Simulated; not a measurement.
# PLu, r2SCAN: a self-consistent calculation at fixed positions

Program: an electronic-structure code (development build), plane waves with its own PAW datasets. The cell is a known structure type with other elements put in, then strained and with its atoms displaced. It was generated, and needn't be a real material.

## Input

Lengths are in Å, energies in eV and positions fractional. Keys for the starting density, mixing and convergence are left out.

```yaml
crystal:
  lattice:
    - [0.009745, 2.724718, 2.722904]
    - [2.723704, 0.005018, 2.727631]
    - [2.720888, 2.726628, 0.007835]
  atoms:
    - { symbol: P, position: [0.497689, 0.523986, 0.501371] }
    - { symbol: Lu, position: [0.98448, 0.00252, 0.001285] }
kpoints:
  mp_grid: { grid: [6, 6, 6], shift: [0.5, 0.0, 0.5] }
magnetization:
  spin_polarized: false
scf:
  occupations: { method: fermi_dirac }
  lower_state_search: "off"
hamiltonian:
  pseudopotentials: { kind: paw }
  xc: r2scan
basis:
  ecutwfc: 500
```

## Result

- Free energy: -15506.4139 eV per cell, -7753.2069 eV per atom (its zero depends on the PAW datasets)
- Energy extrapolated to zero smearing: -15506.4118 eV per cell
- Valence electrons: 30
- k-points at the start of the run: 108
- Spin: not polarised

Electrons near each atom are the smooth valence density's integral over a sphere (radii in Å: P 1.39, Lu 1.40). The spheres may overlap, only waves up to 11 Å⁻¹ are summed, and the values aren't ionic charges.

| Atom | Electrons |
|---|---|
| P 1 | 4.84 |
| Lu 2 | 22.97 |

Long-wave Fourier components of the smooth valence density, as its integral over the cell times exp(-iG·r), in electrons:

| h k l | d, Å | Re | Im |
|---|---|---|---|
| 1 1 1 | 3.150 | 15.6 | 1.62 |
| 0 1 0 | 3.143 | 15.6 | 0.04 |
| 0 0 1 | 3.138 | 15.6 | -0.12 |
| 1 0 0 | 3.135 | 15.5 | 1.69 |
| 1 0 1 | 2.723 | 17.6 | 1.45 |
| 1 1 0 | 2.721 | 17.6 | 1.10 |
| 0 1 1 | 2.717 | 17.6 | -0.63 |
| 1 2 1 | 1.927 | 12.2 | 0.63 |
| 2 1 1 | 1.926 | 12.1 | 2.02 |
| 1 1 2 | 1.926 | 12.2 | 0.76 |
| 0 1 -1 | 1.924 | 12.2 | -0.12 |
| 1 -1 0 | 1.921 | 12.1 | 1.39 |
| 1 0 -1 | 1.919 | 12.1 | 1.27 |
| 2 1 2 | 1.644 | 9.94 | 1.60 |

This state isn't known to be the ground state.
